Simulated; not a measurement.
# Cu2Zr2Se2O2, a composed functional: a self-consistent calculation at fixed positions

Program: an electronic-structure code (development build), plane waves with its own PAW datasets. The cell is a known structure type with other elements put in, at an estimated volume. It was generated, and needn't be a real material.

## Input

Lengths are in Å, energies in eV and positions fractional. Keys for the starting density, mixing and convergence are left out.

```yaml
crystal:
  lattice:
    - [3.798482, 0.0, 0.0]
    - [0.0, 3.798482, 0.0]
    - [0.0, 0.0, 8.216416]
  atoms:
    - { symbol: Cu, position: [0.25, 0.75, 0.5] }
    - { symbol: Cu, position: [0.75, 0.25, 0.5] }
    - { symbol: Zr, position: [0.25, 0.25, 0.1398] }
    - { symbol: Zr, position: [0.75, 0.75, 0.8602] }
    - { symbol: Se, position: [0.25, 0.25, 0.6698] }
    - { symbol: Se, position: [0.75, 0.75, 0.3302] }
    - { symbol: O, position: [0.25, 0.75, 0.0] }
    - { symbol: O, position: [0.75, 0.25, 0.0] }
kpoints:
  mp_grid: { grid: [5, 5, 3], shift: [0.5, 0.5, 0.5] }
magnetization:
  spin_polarized: false
scf:
  occupations: { method: fermi_dirac }
  lower_state_search: "off"
hamiltonian:
  pseudopotentials: { kind: paw }
  xc: { exchange: { slater: 0.29, pbe: 0.71 }, correlation: pbe }
total_charge: 2
basis:
  ecutwfc: 420
```

## Result

- Free energy: -33497.3269 eV per cell, -4187.1659 eV per atom (its zero depends on the PAW datasets)
- Energy extrapolated to zero smearing: -33497.3203 eV per cell
- Valence electrons: 104
- k-points at the start of the run: 12
- Spin: not polarised

Electrons near each atom are the smooth valence density's integral over a sphere (radii in Å: Cu 1.40, Zr 1.40, Se 1.40, O 0.95). The spheres may overlap, only waves up to 11 Å⁻¹ are summed, and the values aren't ionic charges.

| Atom | Electrons |
|---|---|
| Cu 1 | 18.85 |
| Cu 2 | 18.85 |
| Zr 3 | 9.61 |
| Zr 4 | 9.61 |
| Se 5 | 15.17 |
| Se 6 | 15.17 |
| O 7 | 5.67 |
| O 8 | 5.67 |

Long-wave Fourier components of the smooth valence density, as its integral over the cell times exp(-iG·r), in electrons:

| h k l | d, Å | Re | Im |
|---|---|---|---|
| 0 0 1 | 8.216 | -25.9 | 0.00 |
| 0 0 2 | 4.108 | 26.4 | 0.00 |
| 0 1 1 | 3.448 | 10.5 | 0.00 |
| 0 1 -1 | 3.448 | -10.5 | 0.00 |
| 1 0 1 | 3.448 | 10.5 | 0.00 |
| 1 0 -1 | 3.448 | -10.5 | 0.00 |
| 0 1 2 | 2.789 | -27.8 | 0.00 |
| 0 1 -2 | 2.789 | 27.8 | 0.00 |
| 1 0 2 | 2.789 | -27.8 | 0.00 |
| 1 0 -2 | 2.789 | 27.8 | 0.00 |
| 0 0 3 | 2.739 | -8.16 | 0.00 |
| 1 1 0 | 2.686 | 5.68 | 0.00 |
| 1 -1 0 | 2.686 | -5.68 | 0.00 |
| 1 1 1 | 2.553 | -15.6 | 0.00 |

This state isn't known to be the ground state.
